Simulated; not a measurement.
# O8Er4Li4, PBE: a self-consistent calculation at fixed positions

Program: an electronic-structure code (development build), plane waves with its own PAW datasets. The cell is strained, with displaced atoms. It was generated, and needn't be a real material.

## Input

Lengths are in Å, energies in eV and positions fractional. Keys for the starting density, mixing and convergence are left out.

```yaml
crystal:
  lattice:
    - [6.272673, -0.044502, 0.186635]
    - [-0.045129, 6.349991, -0.11657]
    - [-2.863515, -0.080852, 5.242347]
  atoms:
    - { symbol: O, position: [0.435165, 0.395631, 0.267643] }
    - { symbol: O, position: [0.541676, 0.896459, 0.20843] }
    - { symbol: O, position: [0.555952, 0.610849, 0.748595] }
    - { symbol: O, position: [0.448591, 0.120272, 0.768696] }
    - { symbol: O, position: [0.0239, 0.183641, 0.181519] }
    - { symbol: O, position: [0.024926, 0.663648, 0.301432] }
    - { symbol: O, position: [0.014174, 0.820655, 0.848141] }
    - { symbol: O, position: [0.990881, 0.313033, 0.668668] }
    - { symbol: Er, position: [0.247957, 0.113337, 0.940657] }
    - { symbol: Er, position: [0.7781, 0.617834, 0.517108] }
    - { symbol: Er, position: [0.749922, 0.841023, 0.005463] }
    - { symbol: Er, position: [0.200396, 0.393298, 0.467427] }
    - { symbol: Li, position: [0.268818, 0.64009, 0.048401] }
    - { symbol: Li, position: [0.719224, 0.140372, 0.423363] }
    - { symbol: Li, position: [0.725756, 0.367851, 0.937733] }
    - { symbol: Li, position: [0.279238, 0.811988, 0.560327] }
kpoints:
  mp_grid: { grid: [3, 3, 4], shift: [0.0, 0.5, 0.5] }
magnetization:
  spin_polarized: false
scf:
  occupations: { method: fermi_dirac }
  lower_state_search: "off"
hamiltonian:
  pseudopotentials: { kind: paw }
  xc: pbe
basis:
  ecutwfc: 420
```

## Result

- Free energy: -53721.5421 eV per cell, -3357.5964 eV per atom (its zero depends on the PAW datasets)
- Energy extrapolated to zero smearing: -53720.4664 eV per cell
- Valence electrons: 148
- k-points at the start of the run: 18
- Spin: not polarised

Electrons near each atom are the smooth valence density's integral over a sphere (radii in Å: O 0.95, Er 1.40, Li 1.40). The spheres may overlap, only waves up to 11 Å⁻¹ are summed, and the values aren't ionic charges.

| Atom | Electrons |
|---|---|
| O 1 | 5.61 |
| O 2 | 5.66 |
| O 3 | 5.72 |
| O 4 | 5.69 |
| O 5 | 5.63 |
| O 6 | 5.73 |
| O 7 | 5.69 |
| O 8 | 5.70 |
| Er 9 | 20.37 |
| Er 10 | 20.07 |
| Er 11 | 20.33 |
| Er 12 | 20.43 |
| Li 13 | 3.16 |
| Li 14 | 3.11 |
| Li 15 | 2.97 |
| Li 16 | 3.23 |

Long-wave Fourier components of the smooth valence density, as its integral over the cell times exp(-iG·r), in electrons:

| h k l | d, Å | Re | Im |
|---|---|---|---|
| 0 1 0 | 6.346 | -5.70 | 4.39 |
| 1 0 0 | 5.593 | 8.92 | -1.99 |
| 0 0 1 | 5.322 | 1.88 | 3.49 |
| 1 0 -1 | 5.213 | -8.47 | 2.04 |
| 1 -1 0 | 4.259 | 37.9 | -1.29 |
| 0 1 -1 | 4.154 | 47.6 | -0.74 |
| 1 1 0 | 4.135 | -50.7 | -4.64 |
| 1 1 -1 | 4.045 | -11.0 | -1.01 |
| 1 -1 -1 | 4.012 | -3.60 | -9.87 |
| 0 1 1 | 4.006 | 49.2 | 10.8 |
| 1 0 1 | 3.199 | -7.48 | -1.22 |
| 0 2 0 | 3.173 | -9.69 | -2.97 |
| 2 0 -1 | 3.127 | 2.21 | 5.63 |
| 1 0 -2 | 2.985 | -4.17 | 4.91 |

This state isn't known to be the ground state.
